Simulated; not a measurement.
# Ca8H8Cl8, PBE: a self-consistent calculation at fixed positions

Program: an electronic-structure code (development build), plane waves with its own PAW datasets. The cell is disordered. It was generated, and needn't be a real material.

## Input

Lengths are in Å, energies in eV and positions fractional. Keys for the starting density, mixing and convergence are left out.

```yaml
crystal:
  lattice:
    - [7.463663, -0.751653, -2.113013]
    - [-0.88657, 6.933008, -1.125596]
    - [0.288355, 1.356614, 7.794231]
  atoms:
    - { symbol: Ca, position: [0.473558, 0.776734, 0.55872] }
    - { symbol: Ca, position: [0.740011, 0.299818, 0.308096] }
    - { symbol: Ca, position: [0.222282, 0.7236, 0.990371] }
    - { symbol: Ca, position: [0.694137, 0.512657, 0.861117] }
    - { symbol: Ca, position: [0.334729, 0.29884, 0.528559] }
    - { symbol: Ca, position: [0.649341, 0.736447, 0.215982] }
    - { symbol: Ca, position: [0.053592, 0.261368, 0.905089] }
    - { symbol: Ca, position: [0.542031, 0.064983, 0.927395] }
    - { symbol: H, position: [0.848738, 0.167851, 0.084486] }
    - { symbol: H, position: [0.191642, 0.627997, 0.663908] }
    - { symbol: H, position: [0.768699, 0.84651, 0.509689] }
    - { symbol: H, position: [0.745568, 0.453954, 0.58117] }
    - { symbol: H, position: [0.921468, 0.544252, 0.570108] }
    - { symbol: H, position: [0.352641, 0.480845, 0.789274] }
    - { symbol: H, position: [0.974536, 0.094557, 0.221947] }
    - { symbol: H, position: [0.929067, 0.627906, 0.407605] }
    - { symbol: Cl, position: [0.29216, 0.988253, 0.282] }
    - { symbol: Cl, position: [0.927051, 0.767633, 0.705823] }
    - { symbol: Cl, position: [0.670749, 0.1616, 0.627355] }
    - { symbol: Cl, position: [0.198353, 0.965936, 0.695141] }
    - { symbol: Cl, position: [0.965184, 0.59987, 0.182517] }
    - { symbol: Cl, position: [0.022106, 0.887076, 0.370941] }
    - { symbol: Cl, position: [0.857661, 0.899017, 0.959095] }
    - { symbol: Cl, position: [0.932308, 0.080744, 0.565359] }
kpoints:
  mp_grid: { grid: [3, 3, 3], shift: [0.5, 0.0, 0.5] }
magnetization:
  spin_polarized: false
scf:
  occupations: { method: fermi_dirac }
  lower_state_search: "off"
hamiltonian:
  pseudopotentials: { kind: paw }
  xc: pbe
basis:
  ecutwfc: 420
```

## Result

- Free energy: -23298.1814 eV per cell, -970.7576 eV per atom (its zero depends on the PAW datasets)
- Energy extrapolated to zero smearing: -23298.0319 eV per cell
- Valence electrons: 144
- k-points at the start of the run: 14
- Spin: not polarised

Electrons near each atom are the smooth valence density's integral over a sphere (radii in Å: Ca 1.40, H 0.66, Cl 1.28). The spheres may overlap, only waves up to 11 Å⁻¹ are summed, and the values aren't ionic charges.

| Atom | Electrons |
|---|---|
| Ca 1 | 8.42 |
| Ca 2 | 8.45 |
| Ca 3 | 8.46 |
| Ca 4 | 8.51 |
| Ca 5 | 8.39 |
| Ca 6 | 8.49 |
| Ca 7 | 8.35 |
| Ca 8 | 8.53 |
| H 9 | 0.60 |
| H 10 | 0.56 |
| H 11 | 0.61 |
| H 12 | 0.59 |
| H 13 | 0.51 |
| H 14 | 0.56 |
| H 15 | 0.54 |
| H 16 | 0.57 |
| Cl 17 | 6.28 |
| Cl 18 | 6.46 |
| Cl 19 | 6.34 |
| Cl 20 | 6.40 |
| Cl 21 | 6.33 |
| Cl 22 | 6.43 |
| Cl 23 | 6.35 |
| Cl 24 | 6.51 |

Long-wave Fourier components of the smooth valence density, as its integral over the cell times exp(-iG·r), in electrons:

| h k l | d, Å | Re | Im |
|---|---|---|---|
| 0 0 1 | 7.663 | -2.14 | 8.96 |
| 1 0 0 | 7.432 | 7.32 | 12.2 |
| 0 1 0 | 6.970 | 16.5 | 9.59 |
| 1 0 -1 | 6.165 | 1.09 | 5.14 |
| 1 -1 0 | 5.596 | -1.13 | -11.4 |
| 0 1 -1 | 5.255 | -12.6 | 3.21 |
| 0 1 1 | 5.062 | -0.28 | 10.1 |
| 1 -1 -1 | 4.906 | -6.42 | -2.23 |
| 1 0 1 | 4.770 | 9.34 | 2.18 |
| 1 1 0 | 4.691 | 5.02 | -4.84 |
| 1 1 -1 | 4.375 | -1.93 | -2.45 |
| 1 -1 1 | 4.212 | -12.4 | 5.78 |
| 0 0 2 | 3.831 | 4.80 | 3.46 |
| 1 0 -2 | 3.818 | -1.26 | -13.4 |

This state isn't known to be the ground state.
